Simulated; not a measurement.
# EuAs2, a composed functional: a self-consistent calculation at fixed positions

Program: an electronic-structure code (development build), plane waves with its own PAW datasets. The cell is a known structure type with other elements put in, at an estimated volume. It was generated, and needn't be a real material.

## Input

Lengths are in Å, energies in eV and positions fractional. Keys for the starting density, mixing and convergence are left out.

```yaml
crystal:
  lattice:
    - [0.0, 3.223095, 3.223095]
    - [3.223095, 0.0, 3.223095]
    - [3.223095, 3.223095, 0.0]
  atoms:
    - { symbol: Eu, position: [0.0, 0.0, 0.0] }
    - { symbol: As, position: [0.25, 0.25, 0.25] }
    - { symbol: As, position: [0.75, 0.75, 0.75] }
kpoints:
  mp_grid: { grid: [3, 3, 3], shift: [0, 0, 0] }
magnetization:
  spin_polarized: false
scf:
  occupations: { method: fermi_dirac }
hamiltonian:
  pseudopotentials: { kind: paw }
  xc: { preset: r2scan0, exx: 0.167 }
basis:
  ecutwfc: 500
```

## Result

The hybrid ran on the mesh above. Its free energy and density were then corrected to a 5×5×5 mesh, by adding the change that an r2SCAN run showed between the two meshes.

- Free energy: -18499.5994 eV per cell, -6166.5331 eV per atom (its zero depends on the PAW datasets)
- Valence electrons: 47
- Spin: not polarised

Electrons near each atom are the smooth valence density's integral over a sphere (radii in Å: Eu 1.40, As 1.40). The spheres may overlap, only waves up to 11 Å⁻¹ are summed, and the values aren't ionic charges.

| Atom | Electrons |
|---|---|
| Eu 1 | 14.92 |
| As 2 | 14.10 |
| As 3 | 14.10 |

Long-wave Fourier components of the smooth valence density, as its integral over the cell times exp(-iG·r), in electrons:

| h k l | d, Å | Re | Im |
|---|---|---|---|
| 0 0 1 | 3.722 | 11.3 | 0.00 |
| 0 1 0 | 3.722 | 11.3 | 0.00 |
| 1 0 0 | 3.722 | 11.3 | 0.00 |
| 1 1 1 | 3.722 | 11.3 | 0.00 |
| 0 1 1 | 3.223 | -10.9 | 0.00 |
| 1 0 1 | 3.223 | -10.9 | 0.00 |
| 1 1 0 | 3.223 | -10.9 | 0.00 |
| 0 1 -1 | 2.279 | 23.2 | 0.00 |
| 1 0 -1 | 2.279 | 23.2 | 0.00 |
| 1 1 2 | 2.279 | 23.2 | 0.00 |
| 1 2 1 | 2.279 | 23.2 | 0.00 |
| 1 -1 0 | 2.279 | 23.2 | 0.00 |
| 2 1 1 | 2.279 | 23.2 | 0.00 |
| 1 1 -1 | 1.944 | 5.51 | 0.00 |

A later search on this cell and these settings reached a lower state, so the state above isn't the ground state.
